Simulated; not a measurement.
# CrN2Cl2, a composed functional: a self-consistent calculation at fixed positions

Program: an electronic-structure code (development build), plane waves with its own PAW datasets. The cell is a known structure type with other elements put in, at an estimated volume. It was generated, and needn't be a real material.

## Input

Lengths are in Å, energies in eV and positions fractional. Keys for the starting density, mixing and convergence are left out.

```yaml
crystal:
  lattice:
    - [-3.83233268, 0.0, 0.0]
    - [0.0, -3.96688194, 3.96688194]
    - [0.0, 3.96688194, 3.96688194]
  atoms:
    - { symbol: Cr, position: [0.0, 0.0, 0.0], spin: 3.0 }
    - { symbol: "N", position: [0.0, 0.75, 0.25], spin: 0.0 }
    - { symbol: "N", position: [0.0, 0.25, 0.75], spin: 0.0 }
    - { symbol: Cl, position: [0.5, 0.233, 0.233], spin: 0.0 }
    - { symbol: Cl, position: [0.5, 0.767, 0.767], spin: 0.0 }
kpoints:
  mp_grid: { grid: [3, 2, 2], shift: [0, 0, 0] }
magnetization:
  spin_polarized: true
scf:
  occupations: { method: fermi_dirac, width: 0.029 }
hamiltonian:
  pseudopotentials: { kind: paw }
  xc: { exchange: pbe, correlation: pbe, exx: { coeff: 0.146 } }
basis:
  ecutwfc: 420
```

## Result

The hybrid ran on the mesh above. Its free energy and density were then corrected to a 5×3×3 mesh, by adding the change that a PBE run showed between the two meshes.

- Free energy: -6299.9100 eV per cell, -1259.9820 eV per atom (its zero depends on the PAW datasets)
- Valence electrons: 38
- k-points at the start of the run: 6
- Spin: collinear
- Total spin moment of the cell: about -2.0 μB

Electrons near each atom are the smooth valence density's integral over a sphere (radii in Å: Cr 1.40, N 1.02, Cl 1.28). The spheres may overlap, only waves up to 11 Å⁻¹ are summed, and the values aren't ionic charges. The spin moments are the program's own, from other spheres that don't overlap.

| Atom | Electrons | Spin moment, μB |
|---|---|---|
| Cr 1 | 13.10 | 2.54 |
| N 2 | 4.22 | -1.79 |
| N 3 | 4.22 | -1.79 |
| Cl 4 | 6.11 | -0.17 |
| Cl 5 | 6.11 | -0.17 |

Long-wave Fourier components of the smooth valence density, as its integral over the cell times exp(-iG·r), in electrons:

| h k l | d, Å | Re | Im |
|---|---|---|---|
| 0 1 0 | 5.610 | 13.2 | 0.00 |
| 0 0 1 | 5.610 | 13.2 | 0.00 |
| 0 1 -1 | 3.967 | 12.3 | 0.00 |
| 0 1 1 | 3.967 | 9.12 | 0.00 |
| 1 0 0 | 3.832 | 8.82 | 0.00 |
| 1 0 1 | 3.164 | 8.73 | 0.00 |
| 1 0 -1 | 3.164 | 8.73 | 0.00 |
| 1 1 0 | 3.164 | 8.73 | 0.00 |
| 1 -1 0 | 3.164 | 8.73 | 0.00 |
| 0 2 0 | 2.805 | -3.22 | 0.00 |
| 0 0 2 | 2.805 | -3.22 | 0.00 |
| 1 1 -1 | 2.756 | -3.24 | 0.00 |
| 1 -1 1 | 2.756 | -3.24 | 0.00 |
| 1 1 1 | 2.756 | 20.7 | 0.00 |

This state isn't known to be the ground state.
